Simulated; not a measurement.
# Se2Lu2F2, PBE: a self-consistent calculation at fixed positions

Program: an electronic-structure code (development build), plane waves with its own PAW datasets. The cell is a known structure type with other elements put in, at an estimated volume. It was generated, and needn't be a real material.

## Input

Lengths are in Å, energies in eV and positions fractional. Keys for the starting density, mixing and convergence are left out.

```yaml
crystal:
  lattice:
    - [4.079513, 0.0, 0.0]
    - [-2.039756, 3.532967, 0.0]
    - [-2.039756, 1.177656, 8.42637]
  atoms:
    - { symbol: Se, position: [0.3911, 0.6089, 0.1733] }
    - { symbol: Se, position: [0.6089, 0.3911, 0.8267] }
    - { symbol: Lu, position: [0.5, 0.5, 0.5] }
    - { symbol: F, position: [0.1673, 0.8327, 0.5019] }
    - { symbol: F, position: [0.8327, 0.1673, 0.4981] }
    - { symbol: Lu, position: [0.0, 0.0, 0.0] }
kpoints:
  mp_grid: { grid: [5, 5, 2], shift: [0.0, 0.0, 0.0] }
magnetization:
  spin_polarized: false
scf:
  occupations: { method: fermi_dirac, width: 0.1142 }
  lower_state_search: "off"
hamiltonian:
  pseudopotentials: { kind: paw }
  xc: pbe
basis:
  ecutwfc: 420
```

## Result

- Free energy: -42030.5241 eV per cell, -7005.0873 eV per atom (its zero depends on the PAW datasets)
- Energy extrapolated to zero smearing: -42030.5240 eV per cell
- Valence electrons: 96
- k-points at the start of the run: 18
- Spin: not polarised

Electrons near each atom are the smooth valence density's integral over a sphere (radii in Å: Se 1.40, Lu 1.40, F 0.96). The spheres may overlap, only waves up to 11 Å⁻¹ are summed, and the values aren't ionic charges.

| Atom | Electrons |
|---|---|
| Se 1 | 15.24 |
| Se 2 | 15.24 |
| Lu 3 | 22.75 |
| F 4 | 6.73 |
| F 5 | 6.73 |
| Lu 6 | 22.85 |

Long-wave Fourier components of the smooth valence density, as its integral over the cell times exp(-iG·r), in electrons:

| h k l | d, Å | Re | Im |
|---|---|---|---|
| 0 0 1 | 8.426 | 0.48 | 0.00 |
| 0 0 2 | 4.213 | 37.6 | 0.00 |
| 0 1 0 | 3.499 | -12.7 | 0.00 |
| 1 0 0 | 3.499 | -12.7 | 0.00 |
| 1 -1 -1 | 3.499 | -12.7 | 0.00 |
| 0 1 1 | 3.402 | 35.4 | 0.00 |
| 1 -1 0 | 3.402 | 35.4 | 0.00 |
| 1 0 -1 | 3.402 | 35.4 | 0.00 |
| 0 1 -1 | 3.084 | 8.92 | 0.00 |
| 1 0 1 | 3.084 | 8.92 | 0.00 |
| 1 -1 -2 | 3.084 | 8.92 | 0.00 |
| 0 1 2 | 2.896 | 26.1 | 0.00 |
| 1 0 -2 | 2.896 | 26.1 | 0.00 |
| 1 -1 1 | 2.896 | 26.1 | 0.00 |

This state isn't known to be the ground state.
